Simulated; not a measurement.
# ZnO4C4H4, r2SCAN: a self-consistent calculation at fixed positions

Program: an electronic-structure code (development build), plane waves with its own PAW datasets. The cell is strained, with displaced atoms. It was generated, and needn't be a real material.

## Input

Lengths are in Å, energies in eV and positions fractional. Keys for the starting density, mixing and convergence are left out.

```yaml
crystal:
  lattice:
    - [3.883503, 3.127135, -0.040417]
    - [3.769659, -2.982839, -0.175585]
    - [2.171837, -0.096165, -6.138524]
  atoms:
    - { symbol: Zn, position: [0.994543, 0.001382, 0.997923] }
    - { symbol: O, position: [0.807373, 0.202757, 0.743947] }
    - { symbol: O, position: [0.800369, 0.185581, 0.249987] }
    - { symbol: C, position: [0.395214, 0.409635, 0.584594] }
    - { symbol: C, position: [0.590862, 0.608965, 0.412692] }
    - { symbol: H, position: [0.224034, 0.534394, 0.670157] }
    - { symbol: H, position: [0.460498, 0.774622, 0.332237] }
    - { symbol: H, position: [0.300943, 0.308569, 0.499152] }
    - { symbol: H, position: [0.692401, 0.699423, 0.500409] }
    - { symbol: C, position: [0.544375, 0.194418, 0.75509] }
    - { symbol: C, position: [0.800112, 0.45577, 0.244195] }
    - { symbol: O, position: [0.41415, 0.009275, 0.902803] }
    - { symbol: O, position: [0.981946, 0.594031, 0.096057] }
kpoints:
  mp_grid: { grid: [4, 4, 3], shift: [0.0, 0.0, 0.5] }
magnetization:
  spin_polarized: false
scf:
  occupations: { method: fermi_dirac }
  lower_state_search: "off"
hamiltonian:
  pseudopotentials: { kind: paw }
  xc: r2scan
basis:
  ecutwfc: 500
```

## Result

- Free energy: -6670.0713 eV per cell, -513.0824 eV per atom (its zero depends on the PAW datasets)
- Energy extrapolated to zero smearing: -6670.0713 eV per cell
- Valence electrons: 56
- k-points at the start of the run: 26
- Spin: not polarised

Electrons near each atom are the smooth valence density's integral over a sphere (radii in Å: Zn 1.40, O 0.95, C 1.06, H 0.66). The spheres may overlap, only waves up to 11 Å⁻¹ are summed, and the values aren't ionic charges.

| Atom | Electrons |
|---|---|
| Zn 1 | 11.67 |
| O 2 | 5.93 |
| O 3 | 5.94 |
| C 4 | 4.77 |
| C 5 | 4.76 |
| H 6 | 0.91 |
| H 7 | 0.98 |
| H 8 | 0.88 |
| H 9 | 0.88 |
| C 10 | 5.51 |
| C 11 | 5.38 |
| O 12 | 6.01 |
| O 13 | 6.00 |

Long-wave Fourier components of the smooth valence density, as its integral over the cell times exp(-iG·r), in electrons:

| h k l | d, Å | Re | Im |
|---|---|---|---|
| 0 0 1 | 6.070 | 11.3 | 0.12 |
| 1 0 0 | 4.759 | 5.90 | 10.8 |
| 0 1 0 | 4.526 | 6.34 | -9.67 |
| 0 1 1 | 4.195 | 21.5 | 9.20 |
| 1 0 1 | 4.185 | 21.3 | -8.52 |
| 1 1 1 | 3.718 | -4.39 | 0.28 |
| 1 1 0 | 3.568 | 10.6 | 0.32 |
| 1 0 -1 | 3.420 | 8.41 | 6.08 |
| 0 1 -1 | 3.243 | 8.17 | -5.23 |
| 1 -1 0 | 3.051 | -2.39 | -0.93 |
| 0 0 2 | 3.035 | 1.42 | -0.07 |
| 0 1 2 | 2.898 | 4.11 | 19.5 |
| 1 1 2 | 2.882 | 5.14 | 0.01 |
| 1 0 2 | 2.836 | 5.07 | -18.8 |

This state isn't known to be the ground state.
